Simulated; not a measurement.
# PdPb2, a composed functional: a self-consistent calculation at fixed positions

Program: an electronic-structure code (development build), plane waves with its own PAW datasets. The cell is a known structure type with other elements put in, at an estimated volume. It was generated, and needn't be a real material.

## Input

Lengths are in Å, energies in eV and positions fractional. Keys for the starting density, mixing and convergence are left out.

```yaml
crystal:
  lattice:
    - [0.0, 3.318541, 0.0]
    - [3.318541, 0.0, 0.0]
    - [1.659271, 1.659271, -6.407588]
  atoms:
    - { symbol: Pd, position: [0.0, 0.0, 0.0], spin: 1.0 }
    - { symbol: Pb, position: [0.363, 0.363, 0.274] }
    - { symbol: Pb, position: [0.637, 0.637, 0.726] }
kpoints:
  mp_grid: { grid: [3, 3, 2], shift: [0, 0, 0] }
magnetization:
  spin_polarized: true
scf:
  occupations: { method: fermi_dirac, width: 0.0124 }
hamiltonian:
  pseudopotentials: { kind: paw }
  xc:
    exchange: pbe
    correlation: pbe
    exx: { coeff: 0.496, omega: 0.176 }
basis:
  ecutwfc: 420
```

## Result

The hybrid ran on the mesh above. Its free energy and density were then corrected to a 6×6×3 mesh, by adding the change that a PBE run showed between the two meshes.

- Free energy: -30806.0296 eV per cell, -10268.6765 eV per atom (its zero depends on the PAW datasets)
- Valence electrons: 46
- k-points at the start of the run: 8
- Spin: collinear, with every site's spin moment under 0.01 μB

Electrons near each atom are the smooth valence density's integral over a sphere (radii in Å: Pd 1.40, Pb 1.40). The spheres may overlap, only waves up to 11 Å⁻¹ are summed, and the values aren't ionic charges.

| Atom | Electrons |
|---|---|
| Pd 1 | 17.39 |
| Pb 2 | 11.99 |
| Pb 3 | 11.99 |

Long-wave Fourier components of the smooth valence density, as the integral over the cell of the density times exp(-iG·r), in electrons:

| h k l | d, Å | Re | Im |
|---|---|---|---|
| 0 0 1 | 6.408 | 12.7 | 0.00 |
| 0 1 0 | 3.213 | 1.96 | 0.00 |
| 0 1 1 | 3.213 | 1.94 | 0.00 |
| 1 0 0 | 3.213 | 1.96 | 0.00 |
| 1 0 1 | 3.213 | 1.94 | 0.00 |
| 0 0 2 | 3.204 | -2.79 | 0.00 |
| 1 0 2 | 2.621 | 21.3 | 0.00 |
| 0 1 2 | 2.621 | 21.3 | 0.00 |
| 0 1 -1 | 2.621 | 21.3 | 0.00 |
| 1 0 -1 | 2.621 | 21.3 | 0.00 |
| 1 1 1 | 2.347 | 20.3 | 0.00 |
| 1 -1 0 | 2.347 | 20.3 | 0.00 |
| 1 -1 1 | 2.204 | 6.94 | 0.00 |
| 1 1 0 | 2.204 | 6.95 | 0.00 |

This state isn't known to be the ground state.
